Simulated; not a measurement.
# W2Mg2, PBE: a self-consistent calculation at fixed positions

Program: an electronic-structure code (development build), plane waves with its own PAW datasets. The cell is strained, with displaced atoms. It was generated, and needn't be a real material.

## Input

Lengths are in Å, energies in eV and positions fractional. Keys for the starting density, mixing and convergence are left out.

```yaml
crystal:
  lattice:
    - [4.716302, -0.013375, -0.02289]
    - [-0.016175, 5.766814, -0.062339]
    - [0.004496, -0.054269, 5.055224]
  atoms:
    - { symbol: W, position: [0.067063, 0.133924, 0.258662] }
    - { symbol: W, position: [0.070329, 0.82454, 0.69602] }
    - { symbol: Mg, position: [0.452706, 0.638757, 0.223979] }
    - { symbol: Mg, position: [0.473512, 0.311312, 0.712616] }
kpoints:
  mp_grid: { grid: [4, 3, 4], shift: [0.0, 0.5, 0.5] }
magnetization:
  spin_polarized: false
scf:
  occupations: { method: gaussian, width: 0.1939 }
  lower_state_search: "off"
hamiltonian:
  pseudopotentials: { kind: paw }
  xc: pbe
basis:
  ecutwfc: 420
```

## Result

- Free energy: -24607.4029 eV per cell, -6151.8507 eV per atom (its zero depends on the PAW datasets)
- Energy extrapolated to zero smearing: -24607.3545 eV per cell
- Valence electrons: 48
- k-points at the start of the run: 24
- Spin: not polarised

Electrons near each atom are the smooth valence density's integral over a sphere (radii in Å: W 1.40, Mg 1.40). The spheres may overlap, only waves up to 11 Å⁻¹ are summed, and the values aren't ionic charges.

| Atom | Electrons |
|---|---|
| W 1 | 11.81 |
| W 2 | 11.81 |
| Mg 3 | 8.67 |
| Mg 4 | 8.66 |

Long-wave Fourier components of the smooth valence density, as its integral over the cell times exp(-iG·r), in electrons:

| h k l | d, Å | Re | Im |
|---|---|---|---|
| 0 1 0 | 5.766 | 4.04 | 0.29 |
| 0 0 1 | 5.054 | -4.90 | -0.74 |
| 1 0 0 | 4.716 | 2.85 | -12.7 |
| 0 1 -1 | 3.842 | -0.36 | 0.41 |
| 0 1 1 | 3.761 | -3.15 | 0.30 |
| 1 -1 0 | 3.661 | 15.3 | -4.71 |
| 1 1 0 | 3.640 | 17.7 | 0.32 |
| 1 0 -1 | 3.455 | -1.40 | 1.98 |
| 1 0 1 | 3.441 | -3.42 | 0.76 |
| 1 -1 1 | 2.980 | 20.7 | -0.76 |
| 1 1 -1 | 2.978 | 19.7 | -2.08 |
| 1 -1 -1 | 2.950 | -22.3 | 9.96 |
| 1 1 1 | 2.931 | -22.2 | -4.43 |
| 0 2 0 | 2.883 | -10.7 | -3.20 |

This state isn't known to be the ground state.
